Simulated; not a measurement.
# GaVO6C2, r2SCAN +U: a self-consistent calculation at fixed positions

Program: an electronic-structure code (development build), plane waves with its own PAW datasets. The cell is a known structure type with other elements put in, at an estimated volume. It was generated, and needn't be a real material.

## Input

Lengths are in Å, energies in eV and positions fractional. Keys for the starting density, mixing and convergence are left out.

```yaml
crystal:
  lattice:
    - [2.35782962, 4.08387483, 0.0]
    - [-2.35782962, 4.08387483, 0.0]
    - [0.0, -2.72258355, 5.26493038]
  symmetry: { detect: false, time_reversal: true }
  atoms:
    - { symbol: Ga, position: [0.5, 0.5, 0.5] }
    - { symbol: V, position: [0.0, 0.0, 0.0], spin: 2.0 }
    - { symbol: O, position: [0.11148, 0.1115, 0.77322] }
    - { symbol: O, position: [0.55024, 0.11148, 0.77322] }
    - { symbol: O, position: [0.1115, 0.55024, 0.77322] }
    - { symbol: O, position: [0.44976, 0.8885, 0.22678] }
    - { symbol: O, position: [0.8885, 0.88852, 0.22678] }
    - { symbol: O, position: [0.88852, 0.44976, 0.22678] }
    - { symbol: C, position: [0.26077, 0.26077, 0.78231] }
    - { symbol: C, position: [0.73923, 0.73923, 0.21769] }
kpoints:
  mp_grid: { grid: [5, 5, 4], shift: [0.0, 0.0, 0.0] }
magnetization:
  spin_polarized: true
scf:
  occupations: { method: fermi_dirac, width: 0.102 }
  lower_state_search: "off"
hamiltonian:
  pseudopotentials: { kind: paw }
  xc: r2scan
  hubbard:
    projectors: all-electron-ortho-atomic
    sites: [{ l: d, u_eff: 4.3, site: 1 }]
basis:
  ecutwfc: 500
```

## Result

- Free energy: -10617.6813 eV per cell, -1061.7681 eV per atom (its zero depends on the PAW datasets)
- Energy extrapolated to zero smearing: -10617.6813 eV per cell
- Valence electrons: 70
- k-points at the start of the run: 51
- Spin: collinear
- Total spin moment of the cell: about 2.0 μB

Electrons near each atom are the smooth valence density's integral over a sphere (radii in Å: Ga 1.40, V 1.40, O 0.95, C 1.06). The spheres may overlap, only waves up to 11 Å⁻¹ are summed, and the values aren't ionic charges. The spin moments are the program's own, from other spheres that don't overlap.

| Atom | Electrons | Spin moment, μB |
|---|---|---|
| Ga 1 | 11.55 | 0.00 |
| V 2 | 13.07 | 1.53 |
| O 3 | 6.22 | 0.01 |
| O 4 | 6.21 | 0.00 |
| O 5 | 6.21 | 0.00 |
| O 6 | 6.21 | 0.00 |
| O 7 | 6.22 | 0.01 |
| O 8 | 6.21 | 0.00 |
| C 9 | 7.17 | 0.01 |
| C 10 | 7.17 | 0.01 |

Eigenvalues of the Hubbard occupation matrices (spin up; spin down):

- V 2 3d: 0.14 0.20 0.21 0.99 0.99; 0.05 0.07 0.09 0.18 0.18

Long-wave Fourier components of the smooth valence density, as its integral over the cell times exp(-iG·r), in electrons:

| h k l | d, Å | Re | Im |
|---|---|---|---|
| 0 0 1 | 5.265 | 5.56 | 0.00 |
| 0 1 0 | 3.954 | 4.96 | 0.00 |
| 1 0 0 | 3.954 | 4.96 | 0.00 |
| 1 1 -1 | 3.954 | 4.93 | 0.00 |
| 0 1 -1 | 3.628 | 5.59 | 0.00 |
| 1 0 -1 | 3.628 | 5.59 | 0.00 |
| 1 1 0 | 3.628 | 5.65 | 0.00 |
| 0 1 1 | 2.839 | 29.5 | 0.00 |
| 1 0 1 | 2.839 | 29.5 | 0.00 |
| 1 1 -2 | 2.839 | 29.4 | 0.00 |
| 0 0 2 | 2.632 | -11.1 | 0.00 |
| 0 1 -2 | 2.499 | -8.80 | 0.00 |
| 1 0 -2 | 2.499 | -8.80 | 0.00 |
| 1 1 1 | 2.499 | -8.68 | 0.00 |

This state isn't known to be the ground state.
